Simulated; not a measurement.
# SNBe2Li2P2, a composed functional: a self-consistent calculation at fixed positions

Program: an electronic-structure code (development build), plane waves with its own PAW datasets. The cell is a stack of two films. It was generated, and needn't be a real material.

## Input

Lengths are in Å, energies in eV and positions fractional. Keys for the starting density, mixing and convergence are left out.

```yaml
crystal:
  lattice:
    - [3.354637, -0.030176, 0.030694]
    - [-0.820035, 3.14713, 0.060813]
    - [0.090524, 0.214269, 9.971545]
  atoms:
    - { symbol: S, position: [0.214813, 0.432454, 0.048338] }
    - { symbol: "N", position: [0.53949, 0.091823, 0.164492] }
    - { symbol: Be, position: [0.556188, 0.618119, 0.326594] }
    - { symbol: Be, position: [0.05651, 0.105926, 0.323234] }
    - { symbol: Li, position: [0.052565, 0.619461, 0.767094] }
    - { symbol: Li, position: [0.597987, 0.118884, 0.569736] }
    - { symbol: P, position: [0.060986, 0.620705, 0.475609] }
    - { symbol: P, position: [0.537482, 0.089794, 0.859887] }
kpoints:
  mp_grid: { grid: [6, 6, 2], shift: [0.0, 0.5, 0.0] }
magnetization:
  spin_polarized: false
scf:
  occupations: { method: methfessel_paxton, width: 0.0414 }
  lower_state_search: "off"
hamiltonian:
  pseudopotentials: { kind: paw }
  xc: { exchange: r2scan, correlation: pbe }
basis:
  ecutwfc: 500
```

## Result

- Free energy: -3401.4994 eV per cell, -425.1874 eV per atom (its zero depends on the PAW datasets)
- Energy extrapolated to zero smearing: -3401.4994 eV per cell
- Valence electrons: 31
- k-points at the start of the run: 36
- Spin: not polarised

Electrons near each atom are the smooth valence density's integral over a sphere (radii in Å: S 1.32, N 1.02, Be 1.31, Li 1.40, P 1.39). The spheres may overlap, only waves up to 11 Å⁻¹ are summed, and the values aren't ionic charges.

| Atom | Electrons |
|---|---|
| S 1 | 5.00 |
| N 2 | 4.49 |
| Be 3 | 2.08 |
| Be 4 | 2.11 |
| Li 5 | 3.19 |
| Li 6 | 3.17 |
| P 7 | 4.86 |
| P 8 | 4.28 |

Long-wave Fourier components of the smooth valence density, as its integral over the cell times exp(-iG·r), in electrons:

| h k l | d, Å | Re | Im |
|---|---|---|---|
| 0 0 1 | 9.963 | 2.32 | -2.16 |
| 0 0 2 | 4.982 | 2.00 | -1.01 |
| 0 0 3 | 3.321 | -5.58 | -2.43 |
| 1 0 0 | 3.238 | -2.49 | -1.70 |
| 0 1 0 | 3.137 | 0.65 | -2.54 |
| 1 0 1 | 3.106 | -2.78 | 0.03 |
| 1 0 -1 | 3.054 | -2.05 | -4.14 |
| 0 1 1 | 3.030 | -1.46 | -3.68 |
| 0 1 -1 | 2.956 | 1.69 | -1.11 |
| 1 0 2 | 2.751 | 1.16 | 1.57 |
| 0 1 2 | 2.708 | -4.60 | -2.43 |
| 1 0 -2 | 2.680 | 0.35 | -4.16 |
| 1 -1 0 | 2.622 | -7.52 | -0.71 |
| 0 1 -2 | 2.604 | 1.00 | 0.86 |

This state isn't known to be the ground state.
